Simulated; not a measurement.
# Cu2Sc2O4, PBE +U: a self-consistent calculation at fixed positions

Program: an electronic-structure code (development build), plane waves with its own PAW datasets. The cell matches entry 4000159 of the Crystallography Open Database, at 0.978 times its volume per atom.

## Input

Lengths are in Å, energies in eV and positions fractional. Keys for the starting density, mixing and convergence are left out.

```yaml
crystal:
  lattice:
    - [3.19303908, 0.0, 0.0]
    - [-1.59651954, 2.76524888, 0.0]
    - [0.0, 0.0, 11.32415022]
  atoms:
    - { symbol: Cu, position: [0.3333, 0.6667, 0.25] }
    - { symbol: Cu, position: [0.6666, 0.3333, 0.75] }
    - { symbol: Sc, position: [0.0, 0.0, 0.0] }
    - { symbol: Sc, position: [0.0, 0.0, 0.5] }
    - { symbol: O, position: [0.3333, 0.6667, 0.08945] }
    - { symbol: O, position: [0.6666, 0.3333, 0.58945] }
    - { symbol: O, position: [0.3333, 0.6667, 0.41055] }
    - { symbol: O, position: [0.6667, 0.3334, 0.91055] }
kpoints:
  mp_grid: { grid: [6, 6, 2], shift: [0.0, 0.0, 0.0] }
magnetization:
  spin_polarized: true
scf:
  occupations: { method: fermi_dirac }
hamiltonian:
  pseudopotentials: { kind: paw }
  xc: pbe
  hubbard:
    projectors: all-electron-ortho-atomic
    sites: [{ species: Cu, l: d, u_eff: 5.4 }]
basis:
  ecutwfc: 420
```

## Result

- Free energy: -19799.2548 eV per cell, -2474.9068 eV per atom (its zero depends on the PAW datasets)
- Energy extrapolated to zero smearing: -19799.2548 eV per cell
- Valence electrons: 84
- k-points at the start of the run: 40
- Spin: collinear, with every site's spin moment under 0.01 μB

Electrons near each atom are the smooth valence density's integral over a sphere (radii in Å: Cu 1.40, Sc 1.40, O 0.95). The spheres may overlap, only waves up to 11 Å⁻¹ are summed, and the values aren't ionic charges.

| Atom | Electrons |
|---|---|
| Cu 1 | 19.12 |
| Cu 2 | 19.12 |
| Sc 3 | 10.06 |
| Sc 4 | 10.06 |
| O 5 | 5.79 |
| O 6 | 5.79 |
| O 7 | 5.79 |
| O 8 | 5.79 |

Long-wave Fourier components of the smooth valence density, as its integral over the cell times exp(-iG·r), in electrons:

| h k l | d, Å | Re | Im |
|---|---|---|---|
| 0 0 2 | 5.662 | -7.14 | 0.00 |
| 0 0 4 | 2.831 | 29.7 | 0.00 |
| 1 0 0 | 2.765 | -10.9 | -0.01 |
| 1 -1 0 | 2.765 | -10.9 | -0.01 |
| 0 1 0 | 2.765 | -10.9 | 0.00 |
| 1 0 1 | 2.686 | -31.6 | -0.01 |
| 1 0 -1 | 2.686 | 31.6 | 0.01 |
| 1 -1 1 | 2.686 | 31.6 | 0.01 |
| 1 -1 -1 | 2.686 | -31.6 | -0.01 |
| 0 1 1 | 2.686 | 31.6 | 0.00 |
| 0 1 -1 | 2.686 | -31.6 | 0.00 |
| 1 0 2 | 2.485 | 20.4 | 0.01 |
| 1 0 -2 | 2.485 | 20.5 | 0.00 |
| 1 -1 2 | 2.485 | 20.4 | 0.00 |

This state isn't known to be the ground state.
